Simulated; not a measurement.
# Bi2Cs2F6, BLYP: a self-consistent calculation at fixed positions

Program: an electronic-structure code (development build), plane waves with its own PAW datasets. The cell is a known structure type with other elements put in, then strained and with its atoms displaced. It was generated, and needn't be a real material.

## Input

Lengths are in Å, energies in eV and positions fractional. Keys for the starting density, mixing and convergence are left out.

```yaml
crystal:
  lattice:
    - [-0.005508, 4.834695, 4.732333]
    - [5.02441, 0.060436, 4.666389]
    - [4.955315, 4.699656, 0.129531]
  atoms:
    - { symbol: Bi, position: [0.482524, 0.509706, 0.51361] }
    - { symbol: Cs, position: [0.260388, 0.22867, 0.269813] }
    - { symbol: Cs, position: [0.760846, 0.763478, 0.742851] }
    - { symbol: F, position: [0.763793, 0.223951, 0.203932] }
    - { symbol: F, position: [0.194197, 0.797116, 0.208753] }
    - { symbol: F, position: [0.236546, 0.76218, 0.77077] }
    - { symbol: F, position: [0.785983, 0.218196, 0.753954] }
    - { symbol: F, position: [0.222259, 0.241285, 0.759857] }
    - { symbol: F, position: [0.754778, 0.781058, 0.219778] }
    - { symbol: Bi, position: [0.019917, 0.010568, 0.022565] }
kpoints:
  mp_grid: { grid: [3, 4, 4], shift: [0.0, 0.5, 0.0] }
magnetization:
  spin_polarized: false
scf:
  occupations: { method: fermi_dirac }
  lower_state_search: "off"
hamiltonian:
  pseudopotentials: { kind: paw }
  xc: blyp
basis:
  ecutwfc: 420
```

## Result

- Free energy: -41095.1548 eV per cell, -4109.5155 eV per atom (its zero depends on the PAW datasets)
- Energy extrapolated to zero smearing: -41095.0448 eV per cell
- Valence electrons: 90
- k-points at the start of the run: 24
- Spin: not polarised

Electrons near each atom are the smooth valence density's integral over a sphere (radii in Å: Bi 1.40, Cs 1.40, F 0.96). The spheres may overlap, only waves up to 11 Å⁻¹ are summed, and the values aren't ionic charges.

| Atom | Electrons |
|---|---|
| Bi 1 | 12.64 |
| Cs 2 | 6.68 |
| Cs 3 | 6.68 |
| F 4 | 6.74 |
| F 5 | 6.95 |
| F 6 | 6.65 |
| F 7 | 6.66 |
| F 8 | 6.75 |
| F 9 | 6.67 |
| Bi 10 | 13.68 |

Long-wave Fourier components of the smooth valence density, as its integral over the cell times exp(-iG·r), in electrons:

| h k l | d, Å | Re | Im |
|---|---|---|---|
| 1 0 0 | 5.603 | 6.03 | -2.30 |
| 1 1 1 | 5.596 | 5.74 | -2.31 |
| 0 1 0 | 5.491 | 7.61 | -0.25 |
| 0 0 1 | 5.389 | 4.98 | 0.09 |
| 0 1 1 | 4.992 | 24.5 | -4.42 |
| 1 0 1 | 4.733 | 24.8 | -0.60 |
| 1 1 0 | 4.631 | 24.2 | -0.33 |
| 1 -1 0 | 3.462 | 15.4 | 1.45 |
| 1 2 1 | 3.419 | 14.0 | -5.44 |
| 1 1 2 | 3.408 | 14.6 | -9.15 |
| 2 1 1 | 3.382 | 14.1 | -6.36 |
| 1 0 -1 | 3.372 | 13.8 | 1.77 |
| 0 1 -1 | 3.243 | 13.7 | 4.01 |
| 1 -1 -1 | 2.987 | 1.37 | -0.66 |

This state isn't known to be the ground state.
